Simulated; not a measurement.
# H8Li2B2, r2SCAN: a self-consistent calculation at fixed positions

Program: an electronic-structure code (development build), plane waves with its own PAW datasets. The cell is strained, with displaced atoms. It was generated, and needn't be a real material.

## Input

Lengths are in Å, energies in eV and positions fractional. Keys for the starting density, mixing and convergence are left out.

```yaml
crystal:
  lattice:
    - [-6.663348, -0.020954, -0.077116]
    - [0.023017, -2.644742, 2.587543]
    - [0.040259, 2.683771, 2.626683]
  atoms:
    - { symbol: H, position: [0.759537, 0.202671, 0.773184] }
    - { symbol: H, position: [0.240166, 0.730075, 0.214252] }
    - { symbol: Li, position: [0.99201, 0.980213, 0.027561] }
    - { symbol: Li, position: [0.500603, 0.007573, 0.940637] }
    - { symbol: B, position: [0.744652, 0.984178, 0.509326] }
    - { symbol: B, position: [0.249347, 0.515406, 0.004296] }
    - { symbol: H, position: [0.912862, 0.855671, 0.500442] }
    - { symbol: H, position: [0.058438, 0.444127, 0.813258] }
    - { symbol: H, position: [0.578228, 0.813904, 0.465071] }
    - { symbol: H, position: [0.424584, 0.447457, 0.839804] }
    - { symbol: H, position: [0.751891, 0.188076, 0.244772] }
    - { symbol: H, position: [0.238865, 0.231427, 0.233639] }
kpoints:
  mp_grid: { grid: [3, 5, 5], shift: [0.0, 0.0, 0.5] }
magnetization:
  spin_polarized: false
scf:
  occupations: { method: fermi_dirac }
  lower_state_search: "off"
hamiltonian:
  pseudopotentials: { kind: paw }
  xc: r2scan
basis:
  ecutwfc: 500
```

## Result

- Free energy: -853.3470 eV per cell, -71.1123 eV per atom (its zero depends on the PAW datasets)
- Energy extrapolated to zero smearing: -853.3470 eV per cell
- Valence electrons: 20
- k-points at the start of the run: 38
- Spin: not polarised

Electrons near each atom are the smooth valence density's integral over a sphere (radii in Å: H 0.66, Li 1.40, B 1.15). The spheres may overlap, only waves up to 11 Å⁻¹ are summed, and the values aren't ionic charges.

| Atom | Electrons |
|---|---|
| H 1 | 0.76 |
| H 2 | 0.87 |
| Li 3 | 2.83 |
| Li 4 | 2.81 |
| B 5 | 3.48 |
| B 6 | 3.24 |
| H 7 | 0.79 |
| H 8 | 0.66 |
| H 9 | 0.75 |
| H 10 | 0.72 |
| H 11 | 0.77 |
| H 12 | 0.71 |

Long-wave Fourier components of the smooth valence density, as its integral over the cell times exp(-iG·r), in electrons:

| h k l | d, Å | Re | Im |
|---|---|---|---|
| 1 0 0 | 6.662 | 0.14 | 0.33 |
| 0 0 1 | 3.754 | 3.43 | 0.04 |
| 0 1 0 | 3.699 | 3.89 | -0.23 |
| 2 0 0 | 3.331 | -0.74 | 0.08 |
| 1 0 -1 | 3.301 | 1.12 | -3.50 |
| 1 -1 0 | 3.251 | -0.49 | 4.64 |
| 1 0 1 | 3.241 | -0.89 | -5.17 |
| 1 1 0 | 3.217 | 0.60 | 4.91 |
| 0 1 -1 | 2.664 | -0.57 | -0.47 |
| 0 1 1 | 2.606 | 0.55 | -1.81 |
| 2 0 -1 | 2.518 | 3.02 | -1.96 |
| 2 -1 0 | 2.491 | 2.37 | -1.18 |
| 1 1 -1 | 2.479 | 1.22 | 1.36 |
| 1 -1 1 | 2.468 | -0.99 | -1.16 |

This state isn't known to be the ground state.
